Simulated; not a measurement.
# Al3Tm2Si2, a composed functional: a self-consistent calculation at fixed positions

Program: an electronic-structure code (development build), plane waves with its own PAW datasets. The cell is a crystal's, with a point defect. It was generated, and needn't be a real material.

## Input

Lengths are in Å, energies in eV and positions fractional. Keys for the starting density, mixing and convergence are left out.

```yaml
crystal:
  lattice:
    - [-0.027173, 3.985484, 0.005238]
    - [4.969321, -2.026797, -0.062184]
    - [1.249772, -0.016485, -6.404127]
  atoms:
    - { symbol: Al, position: [0.042781, 0.004286, 0.010152] }
    - { symbol: Tm, position: [0.62036, 0.196955, 0.690169] }
    - { symbol: Tm, position: [0.399562, 0.782425, 0.320811] }
    - { symbol: Si, position: [0.310608, 0.612649, 0.859762] }
    - { symbol: Al, position: [0.679638, 0.388274, 0.155819] }
    - { symbol: Al, position: [0.121513, 0.204377, 0.344758] }
    - { symbol: Si, position: [0.883296, 0.830063, 0.636237] }
kpoints:
  mp_grid: { grid: [5, 4, 3], shift: [0.0, 0.5, 0.0] }
magnetization:
  spin_polarized: false
scf:
  occupations: { method: fermi_dirac }
  lower_state_search: standard
hamiltonian:
  pseudopotentials: { kind: paw }
  xc: { exchange: r2scan, correlation: pbesol }
basis:
  ecutwfc: 500
```

## Result

- Free energy: -28777.8140 eV per cell, -4111.1163 eV per atom (its zero depends on the PAW datasets)
- Energy extrapolated to zero smearing: -28777.5302 eV per cell
- Valence electrons: 63
- k-points at the start of the run: 30
- Spin: not polarised

Electrons near each atom are the smooth valence density's integral over a sphere (radii in Å: Al 1.40, Tm 1.40, Si 1.40). The spheres may overlap, only waves up to 11 Å⁻¹ are summed, and the values aren't ionic charges.

| Atom | Electrons |
|---|---|
| Al 1 | 2.14 |
| Tm 2 | 21.04 |
| Tm 3 | 21.04 |
| Si 4 | 3.26 |
| Al 5 | 2.28 |
| Al 6 | 2.63 |
| Si 7 | 3.65 |

Long-wave Fourier components of the smooth valence density, as its integral over the cell times exp(-iG·r), in electrons:

| h k l | d, Å | Re | Im |
|---|---|---|---|
| 0 0 1 | 6.389 | -14.6 | 1.48 |
| 0 1 0 | 4.852 | 10.5 | 1.74 |
| 0 1 1 | 4.309 | 23.4 | 0.76 |
| 1 -1 0 | 3.703 | -25.8 | 4.04 |
| 1 0 0 | 3.670 | -24.9 | 1.20 |
| 0 1 -1 | 3.534 | -31.7 | -3.48 |
| 1 -1 -1 | 3.321 | -6.51 | 0.76 |
| 1 0 1 | 3.290 | -9.69 | 0.04 |
| 0 0 2 | 3.194 | -22.7 | 1.41 |
| 1 -1 1 | 3.099 | 25.2 | -3.86 |
| 1 0 -1 | 3.084 | 27.5 | -1.88 |
| 0 1 2 | 2.959 | -26.6 | -0.72 |
| 1 -2 0 | 2.528 | 9.99 | -2.42 |
| 1 -1 -2 | 2.520 | 28.4 | -1.09 |

This state isn't known to be the ground state.
